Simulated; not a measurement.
# Sb4Ni2Pr2, r2SCAN: a self-consistent calculation at fixed positions

Program: an electronic-structure code (development build), plane waves with its own PAW datasets. The cell is a known structure type with other elements put in, at an estimated volume. It was generated, and needn't be a real material.

## Input

Lengths are in Å, energies in eV and positions fractional. Keys for the starting density, mixing and convergence are left out.

```yaml
crystal:
  lattice:
    - [4.27183, 0.0, 0.0]
    - [0.0, 4.27183, 0.0]
    - [0.0, 0.0, 10.084281]
  atoms:
    - { symbol: Sb, position: [0.25, 0.25, 0.6565] }
    - { symbol: Sb, position: [0.75, 0.75, 0.3435] }
    - { symbol: Ni, position: [0.75, 0.25, 0.0] }
    - { symbol: Ni, position: [0.25, 0.75, 0.0] }
    - { symbol: Pr, position: [0.25, 0.25, 0.2503] }
    - { symbol: Pr, position: [0.75, 0.75, 0.7497] }
    - { symbol: Sb, position: [0.75, 0.25, 0.5] }
    - { symbol: Sb, position: [0.25, 0.75, 0.5] }
kpoints:
  mp_grid: { grid: [4, 4, 2], shift: [0.5, 0.5, 0.5] }
magnetization:
  spin_polarized: false
scf:
  occupations: { method: gaussian, width: 0.0247 }
  lower_state_search: standard
hamiltonian:
  pseudopotentials: { kind: paw }
  xc: r2scan
basis:
  ecutwfc: 500
```

## Result

- Free energy: -51573.5415 eV per cell, -6446.6927 eV per atom (its zero depends on the PAW datasets)
- Energy extrapolated to zero smearing: -51573.5381 eV per cell
- Valence electrons: 122
- k-points at the start of the run: 16 (the crystal's symmetry wasn't imposed)
- Spin: not polarised

Electrons near each atom are the smooth valence density's integral over a sphere (radii in Å: Sb 1.40, Ni 1.38, Pr 1.40). The spheres may overlap, only waves up to 11 Å⁻¹ are summed, and the values aren't ionic charges.

| Atom | Electrons |
|---|---|
| Sb 1 | 13.56 |
| Sb 2 | 13.56 |
| Ni 3 | 17.07 |
| Ni 4 | 17.07 |
| Pr 5 | 10.47 |
| Pr 6 | 10.47 |
| Sb 7 | 13.64 |
| Sb 8 | 13.64 |

Long-wave Fourier components of the smooth valence density, as its integral over the cell times exp(-iG·r), in electrons:

| h k l | d, Å | Re | Im |
|---|---|---|---|
| 0 0 1 | 10.084 | -8.96 | 0.00 |
| 0 0 2 | 5.042 | 28.7 | 0.00 |
| 0 1 1 | 3.933 | 2.64 | 0.00 |
| 0 1 -1 | 3.933 | -2.64 | 0.00 |
| 1 0 1 | 3.933 | 2.64 | 0.00 |
| 1 0 -1 | 3.933 | -2.64 | 0.00 |
| 0 0 3 | 3.361 | 28.7 | 0.00 |
| 0 1 2 | 3.259 | -17.2 | 0.00 |
| 0 1 -2 | 3.259 | 17.2 | 0.00 |
| 1 0 2 | 3.259 | -17.2 | 0.00 |
| 1 0 -2 | 3.259 | 17.2 | 0.00 |
| 1 1 0 | 3.021 | 16.0 | 0.00 |
| 1 -1 0 | 3.021 | -16.0 | 0.00 |
| 1 1 1 | 2.894 | 19.1 | 0.00 |

This state isn't known to be the ground state.
